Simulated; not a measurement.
# NaScSe2, r2SCAN: a self-consistent calculation at fixed positions

Program: an electronic-structure code (development build), plane waves with its own PAW datasets. The cell is strained, with displaced atoms. It was generated, and needn't be a real material.

## Input

Lengths are in Å, energies in eV and positions fractional. Keys for the starting density, mixing and convergence are left out.

```yaml
crystal:
  lattice:
    - [1.931713, 3.470503, 0.066349]
    - [-1.96683, 3.490778, 0.024592]
    - [0.085252, -2.227947, 7.171195]
  atoms:
    - { symbol: Na, position: [0.04306, 0.037199, 0.004424] }
    - { symbol: Sc, position: [0.512337, 0.523954, 0.496566] }
    - { symbol: Se, position: [0.308367, 0.254745, 0.733305] }
    - { symbol: Se, position: [0.770377, 0.702331, 0.257354] }
kpoints:
  mp_grid: { grid: [5, 5, 3], shift: [0.5, 0.5, 0.5] }
magnetization:
  spin_polarized: false
scf:
  occupations: { method: fermi_dirac, width: 0.0293 }
  lower_state_search: "off"
hamiltonian:
  pseudopotentials: { kind: paw }
  xc: r2scan
basis:
  ecutwfc: 500
```

## Result

- Free energy: -14592.3115 eV per cell, -3648.0779 eV per atom (its zero depends on the PAW datasets)
- Energy extrapolated to zero smearing: -14592.3115 eV per cell
- Valence electrons: 52
- k-points at the start of the run: 38
- Spin: not polarised

Electrons near each atom are the smooth valence density's integral over a sphere (radii in Å: Na 1.40, Sc 1.40, Se 1.40). The spheres may overlap, only waves up to 11 Å⁻¹ are summed, and the values aren't ionic charges.

| Atom | Electrons |
|---|---|
| Na 1 | 8.28 |
| Sc 2 | 9.26 |
| Se 3 | 15.07 |
| Se 4 | 15.10 |

Long-wave Fourier components of the smooth valence density, as its integral over the cell times exp(-iG·r), in electrons:

| h k l | d, Å | Re | Im |
|---|---|---|---|
| 0 0 1 | 7.199 | -3.55 | -0.50 |
| 0 0 2 | 3.599 | -9.92 | -1.51 |
| 1 1 -1 | 3.421 | 7.87 | -2.70 |
| 0 1 0 | 3.371 | -3.79 | -1.10 |
| 1 0 0 | 3.361 | -2.79 | -0.64 |
| 1 1 0 | 3.337 | -9.72 | -2.38 |
| 0 1 -1 | 3.263 | -9.01 | -4.93 |
| 1 0 -1 | 3.202 | -8.37 | 3.84 |
| 1 0 1 | 2.909 | 33.2 | -6.90 |
| 1 1 -2 | 2.891 | 30.7 | -7.73 |
| 0 1 1 | 2.879 | 33.2 | 1.01 |
| 1 1 1 | 2.745 | -4.32 | -1.71 |
| 0 1 -2 | 2.687 | 7.01 | 0.46 |
| 1 0 -2 | 2.625 | 5.74 | -2.30 |

This state isn't known to be the ground state.
